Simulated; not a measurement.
# Si, PBE: a self-consistent calculation at fixed positions

Program: an electronic-structure code (development build), plane waves with its own PAW datasets. The system is an isolated atom, molecule or cluster in a periodic box.

## Input

Lengths are in Å, energies in eV and positions fractional. Keys for the starting density, mixing and convergence are left out.

```yaml
crystal:
  lattice:
    - [7.045418, 0.0, 0.0]
    - [0.0, 7.727427, 0.0]
    - [0.0, 0.0, 6.070476]
  atoms:
    - { symbol: Si, position: [0.046266, 0.39694, 0.405019] }
kpoints:
  mp_grid: { grid: [1, 1, 1], shift: [0.0, 0.0, 0.0] }
magnetization:
  spin_polarized: false
scf:
  occupations: { method: fermi_dirac }
  lower_state_search: "off"
hamiltonian:
  pseudopotentials: { kind: paw }
  xc: pbe
basis:
  ecutwfc: 420
```

## Result

- Free energy: -630.6921 eV per cell, -630.6921 eV per atom (its zero depends on the PAW datasets)
- Energy extrapolated to zero smearing: -630.5040 eV per cell
- Valence electrons: 4
- k-points at the start of the run: 1
- Spin: not polarised

Electrons near each atom are the smooth valence density's integral over a sphere (radii in Å: Si 1.40). The spheres may overlap, only waves up to 11 Å⁻¹ are summed, and the values aren't ionic charges.

| Atom | Electrons |
|---|---|
| Si 1 | 2.55 |

Long-wave Fourier components of the smooth valence density, as its integral over the cell times exp(-iG·r), in electrons:

| h k l | d, Å | Re | Im |
|---|---|---|---|
| 0 1 0 | 7.727 | -2.53 | -1.91 |
| 1 0 0 | 7.045 | 2.93 | -0.88 |
| 0 0 1 | 6.071 | -2.37 | -1.61 |
| 1 1 0 | 5.206 | -2.29 | -0.85 |
| 1 -1 0 | 5.206 | -1.44 | 1.97 |
| 0 1 1 | 4.774 | 0.74 | 2.18 |
| 0 1 -1 | 4.774 | 2.29 | 0.12 |
| 1 0 1 | 4.599 | -2.11 | -0.67 |
| 1 0 -1 | 4.599 | -1.40 | 1.72 |
| 1 1 1 | 3.952 | 1.03 | 1.45 |
| 1 1 -1 | 3.952 | 1.73 | -0.42 |
| 1 -1 1 | 3.952 | 1.68 | -0.60 |
| 1 -1 -1 | 3.952 | 0.06 | -1.78 |
| 0 2 0 | 3.864 | 0.44 | 1.56 |

This state isn't known to be the ground state.
